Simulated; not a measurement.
# RbScS2, PBE: a self-consistent calculation at fixed positions

Program: an electronic-structure code (development build), plane waves with its own PAW datasets. The cell is a slab in vacuum. It was generated, and needn't be a real material.

## Input

Lengths are in Å, energies in eV and positions fractional. Keys for the starting density, mixing and convergence are left out.

```yaml
crystal:
  lattice:
    - [6.801412, 0.0, 0.0]
    - [-2.47309, 7.602904, 0.0]
    - [0.0, 0.0, 11.718683]
  atoms:
    - { symbol: Rb, position: [0.261869, 0.986902, 0.080829] }
    - { symbol: Sc, position: [0.748005, 0.483911, 0.080201] }
    - { symbol: S, position: [0.510395, 0.691477, 0.081849] }
    - { symbol: S, position: [0.005887, 0.317823, 0.07394] }
kpoints:
  mp_grid: { grid: [3, 3, 1], shift: [0.0, 0.5, 0.0] }
magnetization:
  spin_polarized: false
scf:
  occupations: { method: fermi_dirac }
  lower_state_search: "off"
hamiltonian:
  pseudopotentials: { kind: paw }
  xc: pbe
basis:
  ecutwfc: 420
```

## Result

- Free energy: -7207.8696 eV per cell, -1801.9674 eV per atom (its zero depends on the PAW datasets)
- Energy extrapolated to zero smearing: -7207.8412 eV per cell
- Valence electrons: 32
- k-points at the start of the run: 5
- Spin: not polarised

Electrons near each atom are the smooth valence density's integral over a sphere (radii in Å: Rb 1.40, Sc 1.40, S 1.32). The spheres may overlap, only waves up to 11 Å⁻¹ are summed, and the values aren't ionic charges.

| Atom | Electrons |
|---|---|
| Rb 1 | 7.42 |
| Sc 2 | 9.26 |
| S 3 | 5.09 |
| S 4 | 5.12 |

Long-wave Fourier components of the smooth valence density, as its integral over the cell times exp(-iG·r), in electrons:

| h k l | d, Å | Re | Im |
|---|---|---|---|
| 0 0 1 | 11.719 | 26.7 | -14.5 |
| 0 1 0 | 7.603 | -6.31 | -0.14 |
| 1 0 0 | 6.468 | -0.61 | 2.24 |
| 0 1 1 | 6.378 | -5.20 | 2.58 |
| 0 1 -1 | 6.378 | -5.49 | -3.09 |
| 1 -1 0 | 5.911 | -1.62 | -5.65 |
| 0 0 2 | 5.859 | 14.1 | -21.9 |
| 1 0 1 | 5.663 | 0.67 | 2.48 |
| 1 0 -1 | 5.663 | -1.45 | 1.47 |
| 1 -1 1 | 5.277 | -4.34 | -4.31 |
| 1 -1 -1 | 5.277 | 1.49 | -5.65 |
| 0 1 2 | 4.641 | -2.97 | 4.04 |
| 0 1 -2 | 4.641 | -3.08 | -4.94 |
| 1 0 2 | 4.342 | 1.98 | 1.92 |

This state isn't known to be the ground state.
